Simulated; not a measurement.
# O4LuBrBi2, r2SCAN: a self-consistent calculation at fixed positions

Program: an electronic-structure code (development build), plane waves with its own PAW datasets. The cell is a known structure type with other elements put in, then strained and with its atoms displaced. It was generated, and needn't be a real material.

## Input

Lengths are in Å, energies in eV and positions fractional. Keys for the starting density, mixing and convergence are left out.

```yaml
crystal:
  lattice:
    - [3.788475, -0.025807, 0.021452]
    - [-0.025807, 3.831073, 0.002558]
    - [0.049516, 0.005905, 8.97187]
  atoms:
    - { symbol: O, position: [0.536146, 0.009058, 0.850954] }
    - { symbol: O, position: [0.013355, 0.470501, 0.832579] }
    - { symbol: O, position: [0.524172, 0.007186, 0.1529] }
    - { symbol: O, position: [0.001537, 0.508398, 0.145486] }
    - { symbol: Lu, position: [0.006816, 0.008201, 0.980168] }
    - { symbol: Br, position: [0.995372, 0.993218, 0.497] }
    - { symbol: Bi, position: [0.488294, 0.505202, 0.721393] }
    - { symbol: Bi, position: [0.493386, 0.503438, 0.265602] }
kpoints:
  mp_grid: { grid: [5, 5, 2], shift: [0.5, 0.0, 0.0] }
magnetization:
  spin_polarized: false
scf:
  occupations: { method: gaussian, width: 0.139 }
  lower_state_search: "off"
hamiltonian:
  pseudopotentials: { kind: paw }
  xc: r2scan
basis:
  ecutwfc: 500
```

## Result

- Free energy: -44639.1599 eV per cell, -5579.8950 eV per atom (its zero depends on the PAW datasets)
- Energy extrapolated to zero smearing: -44639.1599 eV per cell
- Valence electrons: 86
- k-points at the start of the run: 26
- Spin: not polarised

Electrons near each atom are the smooth valence density's integral over a sphere (radii in Å: O 0.95, Lu 1.40, Br 1.40, Bi 1.40). The spheres may overlap, only waves up to 11 Å⁻¹ are summed, and the values aren't ionic charges.

| Atom | Electrons |
|---|---|
| O 1 | 5.79 |
| O 2 | 5.83 |
| O 3 | 5.76 |
| O 4 | 5.75 |
| Lu 5 | 22.99 |
| Br 6 | 6.14 |
| Bi 7 | 12.83 |
| Bi 8 | 12.85 |

Long-wave Fourier components of the smooth valence density, as its integral over the cell times exp(-iG·r), in electrons:

| h k l | d, Å | Re | Im |
|---|---|---|---|
| 0 0 1 | 8.971 | 26.6 | 2.96 |
| 0 0 2 | 4.486 | -3.42 | 3.02 |
| 0 1 0 | 3.831 | 4.28 | -1.49 |
| 1 0 0 | 3.788 | 4.40 | -0.34 |
| 0 1 1 | 3.525 | 18.9 | 0.19 |
| 0 1 -1 | 3.521 | 16.7 | -3.76 |
| 1 0 1 | 3.504 | 17.6 | 2.98 |
| 1 0 -1 | 3.476 | 16.8 | -2.78 |
| 0 0 3 | 2.990 | 2.10 | 5.40 |
| 0 1 2 | 2.915 | 35.5 | 5.41 |
| 0 1 -2 | 2.911 | 32.9 | -6.64 |
| 1 0 2 | 2.910 | 33.1 | 4.76 |
| 1 0 -2 | 2.878 | 32.7 | -5.04 |
| 1 -1 0 | 2.712 | 15.7 | 3.43 |

This state isn't known to be the ground state.
